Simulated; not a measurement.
# Zn2Pd2, PBE: a self-consistent calculation at fixed positions

Program: an electronic-structure code (development build), plane waves with its own PAW datasets. The cell is strained, with displaced atoms. It was generated, and needn't be a real material.

## Input

Lengths are in Å, energies in eV and positions fractional. Keys for the starting density, mixing and convergence are left out.

```yaml
crystal:
  lattice:
    - [4.04059, 0.027386, 0.020888]
    - [0.027386, 4.1147, 0.007514]
    - [0.017047, 0.006132, 3.302045]
  atoms:
    - { symbol: Zn, position: [0.994354, 0.481788, 0.503239] }
    - { symbol: Zn, position: [0.480944, 0.045182, 0.53795] }
    - { symbol: Pd, position: [0.01199, 0.039855, 0.003813] }
    - { symbol: Pd, position: [0.514501, 0.504379, 0.97473] }
kpoints:
  mp_grid: { grid: [5, 5, 5], shift: [0.0, 0.0, 0.5] }
magnetization:
  spin_polarized: false
scf:
  occupations: { method: fermi_dirac }
  lower_state_search: "off"
hamiltonian:
  pseudopotentials: { kind: paw }
  xc: pbe
basis:
  ecutwfc: 420
```

## Result

- Free energy: -20585.4489 eV per cell, -5146.3622 eV per atom (its zero depends on the PAW datasets)
- Energy extrapolated to zero smearing: -20585.4318 eV per cell
- Valence electrons: 60
- k-points at the start of the run: 63
- Spin: not polarised

Electrons near each atom are the smooth valence density's integral over a sphere (radii in Å: Zn 1.40, Pd 1.40). The spheres may overlap, only waves up to 11 Å⁻¹ are summed, and the values aren't ionic charges.

| Atom | Electrons |
|---|---|
| Zn 1 | 11.65 |
| Zn 2 | 11.66 |
| Pd 3 | 17.52 |
| Pd 4 | 17.51 |

Long-wave Fourier components of the smooth valence density, as its integral over the cell times exp(-iG·r), in electrons:

| h k l | d, Å | Re | Im |
|---|---|---|---|
| 0 1 0 | 4.114 | -0.77 | -6.99 |
| 1 0 0 | 4.040 | 0.08 | -0.60 |
| 0 0 1 | 3.302 | 7.39 | 3.99 |
| 1 1 0 | 2.902 | 5.65 | -4.88 |
| 1 -1 0 | 2.864 | 6.50 | -1.35 |
| 0 1 1 | 2.580 | 0.71 | 0.47 |
| 0 1 -1 | 2.571 | -0.15 | 0.97 |
| 1 0 1 | 2.570 | -0.08 | -2.73 |
| 1 0 -1 | 2.544 | -0.17 | 4.22 |
| 1 1 1 | 2.191 | 29.3 | -4.33 |
| 1 1 -1 | 2.169 | 29.3 | -3.07 |
| 1 -1 1 | 2.168 | 29.9 | 2.48 |
| 1 -1 -1 | 2.158 | 28.2 | 3.46 |
| 0 2 0 | 2.057 | 26.3 | -6.15 |

This state isn't known to be the ground state.
